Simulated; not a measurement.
# Pt4Sb8, a composed functional: a self-consistent calculation at fixed positions

Program: an electronic-structure code (development build), plane waves with its own PAW datasets. The cell is a known structure type with other elements put in, at an estimated volume, with no exact symmetry. It was generated, and needn't be a real material.

## Input

Lengths are in Å, energies in eV and positions fractional. Keys for the starting density, mixing and convergence are left out.

```yaml
crystal:
  lattice:
    - [6.30488201, -0.06278396, -0.03277232]
    - [-0.06278396, 6.5179329, 0.10080724]
    - [-0.03277232, 0.10080724, 6.19989447]
  atoms:
    - { symbol: Pt, position: [0.009578, 0.05991, 0.999542] }
    - { symbol: Pt, position: [0.496691, 0.989437, 0.513352] }
    - { symbol: Pt, position: [0.500797, 0.480809, 0.015211] }
    - { symbol: Pt, position: [0.992532, 0.467307, 0.478371] }
    - { symbol: Sb, position: [0.361507, 0.328223, 0.389683] }
    - { symbol: Sb, position: [0.096547, 0.572095, 0.912282] }
    - { symbol: Sb, position: [0.889078, 0.115225, 0.654691] }
    - { symbol: Sb, position: [0.5931, 0.854355, 0.130026] }
    - { symbol: Sb, position: [0.58493, 0.630523, 0.613481] }
    - { symbol: Sb, position: [0.888821, 0.375973, 0.141678] }
    - { symbol: Sb, position: [0.110773, 0.865975, 0.404155] }
    - { symbol: Sb, position: [0.384753, 0.081033, 0.904609] }
kpoints:
  mp_grid: { grid: [3, 3, 3], shift: [0.0, 0.0, 0.0] }
magnetization:
  spin_polarized: false
scf:
  occupations: { method: tetrahedron }
  lower_state_search: "off"
hamiltonian:
  pseudopotentials: { kind: paw }
  xc: { exchange: { pbe: 0.5, rpbe: 0.5 }, correlation: pbe }
basis:
  ecutwfc: 420
```

## Result

- Free energy: -102027.3794 eV per cell, -8502.2816 eV per atom (its zero depends on the PAW datasets)
- Valence electrons: 192
- k-points at the start of the run: 14
- Spin: not polarised

Electrons near each atom are the smooth valence density's integral over a sphere (radii in Å: Pt 1.40, Sb 1.40). The spheres may overlap, only waves up to 11 Å⁻¹ are summed, and the values aren't ionic charges.

| Atom | Electrons |
|---|---|
| Pt 1 | 17.49 |
| Pt 2 | 17.41 |
| Pt 3 | 17.17 |
| Pt 4 | 17.39 |
| Sb 5 | 13.36 |
| Sb 6 | 13.40 |
| Sb 7 | 13.53 |
| Sb 8 | 13.39 |
| Sb 9 | 13.25 |
| Sb 10 | 13.94 |
| Sb 11 | 13.23 |
| Sb 12 | 13.51 |

Long-wave Fourier components of the smooth valence density, as its integral over the cell times exp(-iG·r), in electrons:

| h k l | d, Å | Re | Im |
|---|---|---|---|
| 0 1 0 | 6.514 | 0.99 | -10.4 |
| 1 0 0 | 6.304 | 0.40 | -4.23 |
| 0 0 1 | 6.197 | 1.15 | -4.15 |
| 1 -1 0 | 4.574 | -3.70 | 9.63 |
| 0 1 1 | 4.563 | -3.68 | 1.56 |
| 1 1 0 | 4.487 | -8.55 | -15.9 |
| 1 0 -1 | 4.442 | 2.45 | 1.15 |
| 0 1 -1 | 4.421 | -2.52 | -12.5 |
| 1 0 1 | 4.397 | -0.47 | -0.73 |
| 1 -1 -1 | 3.733 | 19.9 | 1.04 |
| 1 1 1 | 3.660 | 15.9 | 2.19 |
| 1 -1 1 | 3.630 | 10.4 | 4.67 |
| 1 1 -1 | 3.609 | 16.3 | -8.88 |
| 0 2 0 | 3.257 | 44.9 | 2.57 |

This state isn't known to be the ground state.
